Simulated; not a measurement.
# AsAgHf, a composed functional: a self-consistent calculation at fixed positions

Program: an electronic-structure code (development build), plane waves with its own PAW datasets. The cell is a known structure type with other elements put in, then strained and with its atoms displaced. It was generated, and needn't be a real material.

## Input

Lengths are in Å, energies in eV and positions fractional. Keys for the starting density, mixing and convergence are left out.

```yaml
crystal:
  lattice:
    - [2.04511, 3.572737, -0.011498]
    - [-2.042586, 3.57128, 0.013397]
    - [-0.040368, 0.001778, 6.637831]
  atoms:
    - { symbol: As, position: [0.308181, 0.360086, 0.207648] }
    - { symbol: Ag, position: [0.3301, 0.331036, 0.615412] }
    - { symbol: Hf, position: [0.995312, 0.039798, 0.990373] }
kpoints:
  mp_grid: { grid: [5, 5, 3], shift: [0.5, 0.5, 0.5] }
magnetization:
  spin_polarized: false
scf:
  occupations: { method: fermi_dirac }
  lower_state_search: "off"
hamiltonian:
  pseudopotentials: { kind: paw }
  xc: { exchange: r2scan, correlation: pbe }
basis:
  ecutwfc: 500
```

## Result

- Free energy: -28197.3601 eV per cell, -9399.1200 eV per atom (its zero depends on the PAW datasets)
- Energy extrapolated to zero smearing: -28197.3431 eV per cell
- Valence electrons: 60
- k-points at the start of the run: 38
- Spin: not polarised

Electrons near each atom are the smooth valence density's integral over a sphere (radii in Å: As 1.40, Ag 1.40, Hf 1.40). The spheres may overlap, only waves up to 11 Å⁻¹ are summed, and the values aren't ionic charges.

| Atom | Electrons |
|---|---|
| As 1 | 14.12 |
| Ag 2 | 17.88 |
| Hf 3 | 23.56 |

Long-wave Fourier components of the smooth valence density, as its integral over the cell times exp(-iG·r), in electrons:

| h k l | d, Å | Re | Im |
|---|---|---|---|
| 0 0 1 | 6.638 | 14.0 | -0.34 |
| 1 1 0 | 3.572 | 5.53 | 17.6 |
| 1 0 0 | 3.549 | 8.16 | -22.2 |
| 0 1 0 | 3.547 | 4.39 | -25.6 |
| 0 0 2 | 3.319 | 10.5 | -16.8 |
| 1 1 1 | 3.146 | 22.7 | -8.40 |
| 1 1 -1 | 3.145 | 19.5 | -11.0 |
| 1 0 -1 | 3.143 | 23.2 | 6.03 |
| 0 1 1 | 3.142 | 20.3 | 5.09 |
| 1 0 1 | 3.116 | 19.6 | 6.79 |
| 0 1 -1 | 3.114 | 19.9 | -1.21 |
| 1 0 -2 | 2.437 | 30.2 | -2.23 |
| 0 1 2 | 2.437 | 6.28 | 10.5 |
| 1 1 2 | 2.432 | 30.4 | 0.96 |

This state isn't known to be the ground state.
